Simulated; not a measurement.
# In5IrYb, PBE +U: a self-consistent calculation at fixed positions

Program: an electronic-structure code (development build), plane waves with its own PAW datasets. The cell is strained, with displaced atoms. It was generated, and needn't be a real material.

## Input

Lengths are in Å, energies in eV and positions fractional. Keys for the starting density, mixing and convergence are left out.

```yaml
crystal:
  lattice:
    - [4.710578, 0.111725, 0.047656]
    - [0.111725, 4.41464, 0.025115]
    - [0.076361, 0.040242, 7.454027]
  atoms:
    - { symbol: In, position: [0.474429, 0.494355, 0.996705] }
    - { symbol: Ir, position: [0.00243, 0.985507, 0.496978] }
    - { symbol: In, position: [0.487067, 0.997533, 0.31449] }
    - { symbol: In, position: [0.032982, 0.462389, 0.273527] }
    - { symbol: In, position: [0.511344, 0.984965, 0.70564] }
    - { symbol: In, position: [0.005045, 0.484739, 0.687404] }
    - { symbol: Yb, position: [0.966301, 0.984072, 0.984969] }
kpoints:
  mp_grid: { grid: [4, 4, 3], shift: [0.5, 0.5, 0.0] }
magnetization:
  spin_polarized: true
scf:
  occupations: { method: fermi_dirac }
hamiltonian:
  pseudopotentials: { kind: paw }
  xc: pbe
  hubbard:
    projectors: all-electron-ortho-atomic
    sites: [{ species: Yb, l: f, u_eff: 4.51 }]
basis:
  ecutwfc: 420
```

## Result

- Free energy: -53720.8141 eV per cell, -7674.4020 eV per atom (its zero depends on the PAW datasets)
- Energy extrapolated to zero smearing: -53720.7792 eV per cell
- Valence electrons: 106
- k-points at the start of the run: 24
- Spin: collinear, with every site's spin moment under 0.01 μB

Electrons near each atom are the smooth valence density's integral over a sphere (radii in Å: In 1.40, Ir 1.40, Yb 1.40). The spheres may overlap, only waves up to 11 Å⁻¹ are summed, and the values aren't ionic charges.

| Atom | Electrons |
|---|---|
| In 1 | 11.54 |
| Ir 2 | 16.11 |
| In 3 | 11.57 |
| In 4 | 11.61 |
| In 5 | 11.57 |
| In 6 | 11.65 |
| Yb 7 | 22.22 |

Eigenvalues of the Hubbard occupation matrices (spin up; spin down):

- Yb 7 4f: 0.98 0.99 0.99 0.99 0.99 0.99 0.99; 0.98 0.99 0.99 0.99 0.99 0.99 0.99

Long-wave Fourier components of the smooth valence density, as the integral over the cell of the density times exp(-iG·r), in electrons:

| h k l | d, Å | Re | Im |
|---|---|---|---|
| 0 0 1 | 7.453 | 4.30 | 1.78 |
| 1 0 0 | 4.705 | 23.2 | -0.08 |
| 0 1 0 | 4.411 | 23.3 | 0.67 |
| 1 0 1 | 4.015 | -5.29 | 3.71 |
| 1 0 -1 | 3.943 | 1.36 | 2.67 |
| 0 1 1 | 3.813 | -6.17 | 2.85 |
| 0 1 -1 | 3.779 | -1.87 | -1.29 |
| 0 0 2 | 3.726 | 10.6 | 2.34 |
| 1 1 0 | 3.299 | 2.75 | 6.00 |
| 1 -1 0 | 3.142 | 4.41 | 6.92 |
| 1 1 1 | 3.042 | 21.5 | 8.00 |
| 1 1 -1 | 2.993 | 22.8 | 4.73 |
| 1 0 2 | 2.950 | 17.7 | 2.08 |
| 1 -1 1 | 2.902 | 22.7 | 3.87 |

This state isn't known to be the ground state.
